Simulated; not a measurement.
# PdRb2Cl6, revPBE: a self-consistent calculation at fixed positions

Program: an electronic-structure code (development build), plane waves with its own PAW datasets. The cell is strained, with displaced atoms. It was generated, and needn't be a real material.

## Input

Lengths are in Å, energies in eV and positions fractional. Keys for the starting density, mixing and convergence are left out.

```yaml
crystal:
  lattice:
    - [-0.079627, 4.917749, 4.808462]
    - [4.870851, 0.003458, 4.725377]
    - [4.944371, 4.908184, -0.070061]
  atoms:
    - { symbol: Pd, position: [0.996765, 0.002611, 0.997494] }
    - { symbol: Rb, position: [0.247402, 0.244721, 0.251623] }
    - { symbol: Rb, position: [0.751664, 0.750824, 0.745646] }
    - { symbol: Cl, position: [0.76098, 0.241185, 0.239385] }
    - { symbol: Cl, position: [0.237952, 0.769514, 0.233777] }
    - { symbol: Cl, position: [0.232594, 0.763495, 0.763089] }
    - { symbol: Cl, position: [0.758474, 0.242921, 0.756319] }
    - { symbol: Cl, position: [0.241045, 0.237157, 0.759849] }
    - { symbol: Cl, position: [0.760634, 0.75497, 0.240742] }
kpoints:
  mp_grid: { grid: [3, 3, 3], shift: [0.0, 0.5, 0.5] }
magnetization:
  spin_polarized: false
scf:
  occupations: { method: fermi_dirac }
  lower_state_search: "off"
hamiltonian:
  pseudopotentials: { kind: paw }
  xc: revpbe
basis:
  ecutwfc: 420
```

## Result

- Free energy: -20026.0255 eV per cell, -2225.1139 eV per atom (its zero depends on the PAW datasets)
- Energy extrapolated to zero smearing: -20026.0242 eV per cell
- Valence electrons: 78
- k-points at the start of the run: 14
- Spin: not polarised

Electrons near each atom are the smooth valence density's integral over a sphere (radii in Å: Pd 1.40, Rb 1.40, Cl 1.28). The spheres may overlap, only waves up to 11 Å⁻¹ are summed, and the values aren't ionic charges.

| Atom | Electrons |
|---|---|
| Pd 1 | 17.46 |
| Rb 2 | 7.47 |
| Rb 3 | 7.47 |
| Cl 4 | 6.20 |
| Cl 5 | 6.21 |
| Cl 6 | 6.21 |
| Cl 7 | 6.21 |
| Cl 8 | 6.23 |
| Cl 9 | 6.22 |

Long-wave Fourier components of the smooth valence density, as the integral over the cell of the density times exp(-iG·r), in electrons:

| h k l | d, Å | Re | Im |
|---|---|---|---|
| 1 0 0 | 5.708 | 18.3 | 0.35 |
| 0 0 1 | 5.693 | 17.7 | 0.25 |
| 1 1 1 | 5.585 | 17.2 | 0.31 |
| 0 1 0 | 5.579 | 18.2 | -0.29 |
| 0 1 1 | 4.946 | 13.0 | 0.10 |
| 1 0 1 | 4.911 | 12.9 | -0.01 |
| 1 1 0 | 4.800 | 12.8 | -0.61 |
| 1 0 -1 | 3.500 | 14.2 | -0.37 |
| 1 -1 0 | 3.487 | 14.2 | -0.60 |
| 1 1 2 | 3.483 | 14.1 | 0.72 |
| 2 1 1 | 3.437 | 14.0 | 0.71 |
| 0 1 -1 | 3.428 | 14.0 | -0.05 |
| 1 2 1 | 3.392 | 13.9 | -0.08 |
| 1 -1 -1 | 3.000 | 10.7 | 0.17 |

This state isn't known to be the ground state.
